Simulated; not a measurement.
# Si2GdAg2, r2SCAN +U: a self-consistent calculation at fixed positions

Program: an electronic-structure code (development build), plane waves with its own PAW datasets. The cell is a known structure type with other elements put in, then strained and with its atoms displaced. It was generated, and needn't be a real material.

## Input

Lengths are in Å, energies in eV and positions fractional. Keys for the starting density, mixing and convergence are left out.

```yaml
crystal:
  lattice:
    - [0.045506, 4.176923, 0.047055]
    - [4.288819, 0.045506, -0.036739]
    - [2.214265, 2.050886, -5.422819]
  atoms:
    - { symbol: Si, position: [0.397748, 0.377304, 0.258456] }
    - { symbol: Si, position: [0.628342, 0.674357, 0.713921] }
    - { symbol: Gd, position: [0.991214, 0.005663, 0.032775] }
    - { symbol: Ag, position: [0.678303, 0.239306, 0.487974] }
    - { symbol: Ag, position: [0.279496, 0.744227, 0.488423] }
kpoints:
  mp_grid: { grid: [5, 5, 4], shift: [0.5, 0.0, 0.5] }
magnetization:
  spin_polarized: true
scf:
  occupations: { method: fermi_dirac }
hamiltonian:
  pseudopotentials: { kind: paw }
  xc: r2scan
  hubbard:
    projectors: all-electron-ortho-atomic
    sites: [{ species: Gd, l: f, u_eff: 3.94 }]
basis:
  ecutwfc: 500
```

## Result

- Free energy: -25831.3673 eV per cell, -5166.2735 eV per atom (its zero depends on the PAW datasets)
- Energy extrapolated to zero smearing: -25831.3463 eV per cell
- Valence electrons: 64
- k-points at the start of the run: 50
- Spin: collinear
- Total spin moment of the cell: about 7.2 μB

Electrons near each atom are the smooth valence density's integral over a sphere (radii in Å: Si 1.40, Gd 1.40, Ag 1.40). The spheres may overlap, only waves up to 11 Å⁻¹ are summed, and the values aren't ionic charges. The spin moments are the program's own, from other spheres that don't overlap.

| Atom | Electrons | Spin moment, μB |
|---|---|---|
| Si 1 | 3.92 | -0.02 |
| Si 2 | 3.57 | -0.03 |
| Gd 3 | 15.56 | 7.16 |
| Ag 4 | 18.66 | -0.01 |
| Ag 5 | 18.52 | -0.01 |

Eigenvalues of the Hubbard occupation matrices (spin up; spin down):

- Gd 3 4f: 1.00 1.00 1.00 1.00 1.00 1.00 1.00; 0.00 0.00 0.00 0.00 0.00 0.00 0.00

Long-wave Fourier components of the smooth valence density, as its integral over the cell times exp(-iG·r), in electrons:

| h k l | d, Å | Re | Im |
|---|---|---|---|
| 0 0 1 | 5.426 | -19.4 | -5.55 |
| 0 1 1 | 4.012 | 8.99 | -2.93 |
| 0 1 0 | 3.964 | 10.7 | -0.03 |
| 1 0 0 | 3.927 | 0.47 | -0.31 |
| 1 0 1 | 3.868 | 19.2 | 0.02 |
| 1 1 1 | 3.025 | -10.9 | -8.44 |
| 1 -1 0 | 2.959 | -11.7 | -0.85 |
| 0 1 2 | 2.789 | 10.5 | -4.07 |
| 1 0 -1 | 2.765 | 17.8 | 2.71 |
| 0 1 -1 | 2.741 | 10.4 | 1.26 |
| 0 0 2 | 2.713 | 30.1 | -0.62 |
| 1 0 2 | 2.704 | 3.04 | -5.23 |
| 1 1 0 | 2.646 | 30.2 | 4.21 |
| 1 1 2 | 2.637 | 28.4 | 3.56 |

This state isn't known to be the ground state.
